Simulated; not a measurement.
# Pd2Ta, RPBE +U with spin-orbit coupling: a self-consistent calculation at fixed positions

Program: an electronic-structure code (development build), plane waves with its own PAW datasets. The cell is a known structure type with other elements put in, at an estimated volume. It was generated, and needn't be a real material.

## Input

Lengths are in Å, energies in eV and positions fractional. Keys for the starting density, mixing and convergence are left out.

```yaml
crystal:
  lattice:
    - [0.0, 3.795161, 0.0]
    - [3.795161, 0.0, 0.0]
    - [1.89758, 1.89758, -4.534639]
  atoms:
    - { symbol: Pd, position: [0.75, 0.25, 0.5] }
    - { symbol: Pd, position: [0.25, 0.75, 0.5] }
    - { symbol: Ta, position: [0.0, 0.0, 0.0] }
kpoints:
  mp_grid: { grid: [5, 5, 4], shift: [0.0, 0.0, 0.0] }
magnetization:
  noncollinear: true
  spin_orbit: true
scf:
  occupations: { method: fermi_dirac }
hamiltonian:
  pseudopotentials: { kind: paw_fr }
  xc: rpbe
  hubbard:
    projectors: all-electron-ortho-atomic
    sites: [{ species: Ta, l: d, u_eff: 2.18 }]
basis:
  ecutwfc: 420
```

## Result

- Free energy: -23929.2764 eV per cell, -7976.4255 eV per atom (its zero depends on the PAW datasets)
- Energy extrapolated to zero smearing: -23929.2475 eV per cell
- Valence electrons: 49
- k-points at the start of the run: 33
- Spin: spinor wavefunctions, with every site's spin moment under 0.01 μB

Electrons near each atom are the smooth valence density's integral over a sphere (radii in Å: Pd 1.40, Ta 1.40). The spheres may overlap, only waves up to 11 Å⁻¹ are summed, and the values aren't ionic charges.

| Atom | Electrons |
|---|---|
| Pd 1 | 17.27 |
| Pd 2 | 17.27 |
| Ta 3 | 10.63 |

Eigenvalues of the Hubbard occupation matrices (spin and orbital together):

- Ta 3 5d: 0.16 0.16 0.26 0.26 0.39 0.39 0.54 0.54 0.55 0.55

Long-wave Fourier components of the smooth valence density, as the integral over the cell of the density times exp(-iG·r), in electrons:

| h k l | d, Å | Re | Im |
|---|---|---|---|
| 0 0 1 | 4.535 | -20.2 | 0.00 |
| 0 1 0 | 3.501 | 7.48 | 0.00 |
| 0 1 1 | 3.501 | 7.48 | 0.00 |
| 1 0 0 | 3.501 | 7.48 | 0.00 |
| 1 0 1 | 3.501 | 7.48 | 0.00 |
| 1 1 1 | 2.684 | -15.4 | 0.00 |
| 1 -1 0 | 2.684 | -15.4 | 0.00 |
| 0 1 -1 | 2.365 | 4.58 | 0.00 |
| 1 0 -1 | 2.365 | 4.58 | 0.00 |
| 0 1 2 | 2.365 | 4.58 | 0.00 |
| 1 0 2 | 2.365 | 4.58 | 0.00 |
| 1 1 0 | 2.309 | 22.4 | 0.00 |
| 1 1 2 | 2.309 | 22.4 | 0.00 |
| 1 -1 1 | 2.309 | 22.4 | 0.00 |

This state isn't known to be the ground state.
